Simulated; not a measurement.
# Os3Tb3Ga9, PBE: a self-consistent calculation at fixed positions

Program: an electronic-structure code (development build), plane waves with its own PAW datasets. The cell is a slab in vacuum. It was generated, and needn't be a real material.

## Input

Lengths are in Å, energies in eV and positions fractional. Keys for the starting density, mixing and convergence are left out.

```yaml
crystal:
  lattice:
    - [6.619857, 0.0, 0.0]
    - [-0.152091, -6.348008, 0.0]
    - [0.0, 0.0, 13.360215]
  atoms:
    - { symbol: Os, position: [0.488061, 0.470076, 0.190381] }
    - { symbol: Os, position: [0.471135, 0.965049, 0.426089] }
    - { symbol: Os, position: [0.971479, 0.477707, 0.422239] }
    - { symbol: Tb, position: [0.970405, 0.942479, 0.422088] }
    - { symbol: Tb, position: [0.997563, 0.468047, 0.179477] }
    - { symbol: Tb, position: [0.483661, 0.969836, 0.183934] }
    - { symbol: Ga, position: [0.971034, 0.986032, 0.182024] }
    - { symbol: Ga, position: [0.261412, 0.278933, 0.327114] }
    - { symbol: Ga, position: [0.285743, 0.292938, 0.041239] }
    - { symbol: Ga, position: [0.282717, 0.706601, 0.042098] }
    - { symbol: Ga, position: [0.288701, 0.668612, 0.325721] }
    - { symbol: Ga, position: [0.687415, 0.679964, 0.327285] }
    - { symbol: Ga, position: [0.707066, 0.70387, 0.048906] }
    - { symbol: Ga, position: [0.705974, 0.292377, 0.053173] }
    - { symbol: Ga, position: [0.693037, 0.272123, 0.3216] }
kpoints:
  mp_grid: { grid: [3, 3, 1], shift: [0.0, 0.5, 0.0] }
magnetization:
  spin_polarized: false
scf:
  occupations: { method: fermi_dirac }
  lower_state_search: "off"
hamiltonian:
  pseudopotentials: { kind: paw }
  xc: pbe
basis:
  ecutwfc: 420
```

## Result

- Free energy: -98013.0833 eV per cell, -6534.2056 eV per atom (its zero depends on the PAW datasets)
- Energy extrapolated to zero smearing: -98011.8295 eV per cell
- Valence electrons: 222
- k-points at the start of the run: 5
- Spin: not polarised

Electrons near each atom are the smooth valence density's integral over a sphere (radii in Å: Os 1.40, Tb 1.40, Ga 1.40). The spheres may overlap, only waves up to 11 Å⁻¹ are summed, and the values aren't ionic charges.

| Atom | Electrons |
|---|---|
| Os 1 | 14.95 |
| Os 2 | 14.56 |
| Os 3 | 14.65 |
| Tb 4 | 16.88 |
| Tb 5 | 16.97 |
| Tb 6 | 16.95 |
| Ga 7 | 11.77 |
| Ga 8 | 12.16 |
| Ga 9 | 11.91 |
| Ga 10 | 11.87 |
| Ga 11 | 12.28 |
| Ga 12 | 12.29 |
| Ga 13 | 11.89 |
| Ga 14 | 11.98 |
| Ga 15 | 12.20 |

Long-wave Fourier components of the smooth valence density, as its integral over the cell times exp(-iG·r), in electrons:

| h k l | d, Å | Re | Im |
|---|---|---|---|
| 0 0 1 | 13.360 | 7.93 | -142 |
| 0 0 2 | 6.680 | -2.68 | 5.66 |
| 1 0 0 | 6.618 | -9.85 | 1.07 |
| 0 1 0 | 6.348 | -14.1 | 2.78 |
| 1 0 1 | 5.930 | -17.5 | 6.18 |
| 1 0 -1 | 5.930 | -20.1 | -11.2 |
| 0 1 1 | 5.734 | -19.9 | 5.33 |
| 0 1 -1 | 5.734 | -18.2 | -17.2 |
| 1 0 2 | 4.701 | 9.10 | 9.60 |
| 1 0 -2 | 4.701 | 7.73 | -8.90 |
| 1 -1 0 | 4.637 | -9.79 | 3.72 |
| 0 1 2 | 4.602 | 1.96 | 14.1 |
| 0 1 -2 | 4.602 | 12.5 | -0.90 |
| 1 1 0 | 4.527 | -10.7 | -2.27 |

This state isn't known to be the ground state.
